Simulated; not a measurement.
# Y4Te4, HSE06: a self-consistent calculation at fixed positions

Program: an electronic-structure code (development build), plane waves with its own PAW datasets. The cell is strained, with displaced atoms. It was generated, and needn't be a real material.

## Input

Lengths are in Å, energies in eV and positions fractional. Keys for the starting density, mixing and convergence are left out.

```yaml
crystal:
  lattice:
    - [-3.045346, 6.181742, 3.08852]
    - [3.012379, -3.170265, 6.302861]
    - [2.959445, 3.061803, -0.027764]
  atoms:
    - { symbol: "Y", position: [0.246909, 0.377134, 0.864803] }
    - { symbol: "Y", position: [0.262512, 0.869901, 0.34962] }
    - { symbol: "Y", position: [0.741725, 0.128094, 0.630597] }
    - { symbol: "Y", position: [0.731501, 0.62736, 0.161381] }
    - { symbol: Te, position: [0.998777, 0.007174, 0.995271] }
    - { symbol: Te, position: [0.99817, 0.498359, 0.502797] }
    - { symbol: Te, position: [0.492514, 0.747176, 0.7862] }
    - { symbol: Te, position: [0.499662, 0.248683, 0.238907] }
kpoints:
  mp_grid: { grid: [2, 1, 3], shift: [0, 0, 0] }
magnetization:
  spin_polarized: false
scf:
  occupations: { method: gaussian, width: 0.0327 }
hamiltonian:
  pseudopotentials: { kind: paw }
  xc: hse06
basis:
  ecutwfc: 420
```

## Result

The hybrid ran on the mesh above. Its free energy and density were then corrected to a 3×3×5 mesh, by adding the change that a PBE run showed between the two meshes.

- Free energy: -43353.1504 eV per cell, -5419.1438 eV per atom (its zero depends on the PAW datasets)
- Valence electrons: 108
- k-points at the start of the run: 4
- Spin: not polarised

Electrons near each atom are the smooth valence density's integral over a sphere (radii in Å: Y 1.40, Te 1.40). The spheres may overlap, only waves up to 11 Å⁻¹ are summed, and the values aren't ionic charges.

| Atom | Electrons |
|---|---|
| Y 1 | 8.84 |
| Y 2 | 8.87 |
| Y 3 | 8.84 |
| Y 4 | 8.83 |
| Te 5 | 14.28 |
| Te 6 | 14.29 |
| Te 7 | 14.37 |
| Te 8 | 14.32 |

Long-wave Fourier components of the smooth valence density, as its integral over the cell times exp(-iG·r), in electrons:

| h k l | d, Å | Re | Im |
|---|---|---|---|
| 0 1 0 | 7.570 | -0.49 | -0.54 |
| 1 0 0 | 7.098 | -2.12 | -0.48 |
| 1 -1 0 | 5.646 | -1.01 | 2.00 |
| 1 1 0 | 4.810 | 0.81 | -1.37 |
| 1 0 1 | 4.099 | -2.35 | 0.02 |
| 0 0 1 | 4.054 | 2.91 | -0.97 |
| 0 2 0 | 3.785 | -0.71 | -1.37 |
| 1 -1 1 | 3.717 | -1.12 | 2.23 |
| 0 1 1 | 3.605 | 3.73 | 1.09 |
| 1 -2 0 | 3.585 | 18.5 | 0.05 |
| 2 0 0 | 3.549 | 18.6 | 0.12 |
| 0 1 -1 | 3.543 | 18.1 | 1.32 |
| 1 1 1 | 3.502 | 18.1 | -1.25 |
| 2 -1 0 | 3.430 | 1.32 | 1.92 |

This state isn't known to be the ground state.
